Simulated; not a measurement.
# RhNdO2, PBE: a self-consistent calculation at fixed positions

Program: an electronic-structure code (development build), plane waves with its own PAW datasets. The cell is a known structure type with other elements put in, then strained and with its atoms displaced. It was generated, and needn't be a real material.

## Input

Lengths are in Å, energies in eV and positions fractional. Keys for the starting density, mixing and convergence are left out.

```yaml
crystal:
  lattice:
    - [3.513365, -0.055856, 0.157756]
    - [-1.805055, 3.133009, -0.079225]
    - [-1.52381, 1.062321, 5.227969]
  atoms:
    - { symbol: Rh, position: [0.107779, 0.016792, 0.989249] }
    - { symbol: Nd, position: [0.5355, 0.469906, 0.516689] }
    - { symbol: O, position: [0.300177, 0.738132, 0.771252] }
    - { symbol: O, position: [0.796091, 0.274077, 0.273113] }
kpoints:
  mp_grid: { grid: [6, 6, 4], shift: [0.5, 0.0, 0.5] }
magnetization:
  spin_polarized: false
scf:
  occupations: { method: fermi_dirac }
  lower_state_search: "off"
hamiltonian:
  pseudopotentials: { kind: paw }
  xc: pbe
basis:
  ecutwfc: 420
```

## Result

- Free energy: -14868.3920 eV per cell, -3717.0980 eV per atom (its zero depends on the PAW datasets)
- Energy extrapolated to zero smearing: -14868.1056 eV per cell
- Valence electrons: 43
- k-points at the start of the run: 72
- Spin: not polarised

Electrons near each atom are the smooth valence density's integral over a sphere (radii in Å: Rh 1.40, Nd 1.40, O 0.95). The spheres may overlap, only waves up to 11 Å⁻¹ are summed, and the values aren't ionic charges.

| Atom | Electrons |
|---|---|
| Rh 1 | 15.92 |
| Nd 2 | 11.67 |
| O 3 | 5.58 |
| O 4 | 5.58 |

Long-wave Fourier components of the smooth valence density, as its integral over the cell times exp(-iG·r), in electrons:

| h k l | d, Å | Re | Im |
|---|---|---|---|
| 0 0 1 | 5.290 | 3.87 | 2.11 |
| 0 1 0 | 3.045 | 3.22 | -2.43 |
| 1 0 0 | 3.001 | 1.82 | -5.19 |
| 1 -1 -1 | 2.990 | 3.55 | -4.63 |
| 1 -1 0 | 2.962 | 6.38 | -6.05 |
| 0 1 1 | 2.893 | 8.16 | 1.68 |
| 1 0 -1 | 2.742 | 4.77 | -6.04 |
| 0 0 2 | 2.645 | 7.04 | 2.38 |
| 1 0 1 | 2.495 | 19.1 | -10.1 |
| 0 1 -1 | 2.442 | 20.8 | 0.63 |
| 1 -1 -2 | 2.349 | 18.0 | -6.29 |
| 1 -1 1 | 2.309 | 2.71 | -1.46 |
| 0 1 2 | 2.221 | 4.71 | 0.07 |
| 1 0 -2 | 2.102 | 1.64 | -5.22 |

This state isn't known to be the ground state.
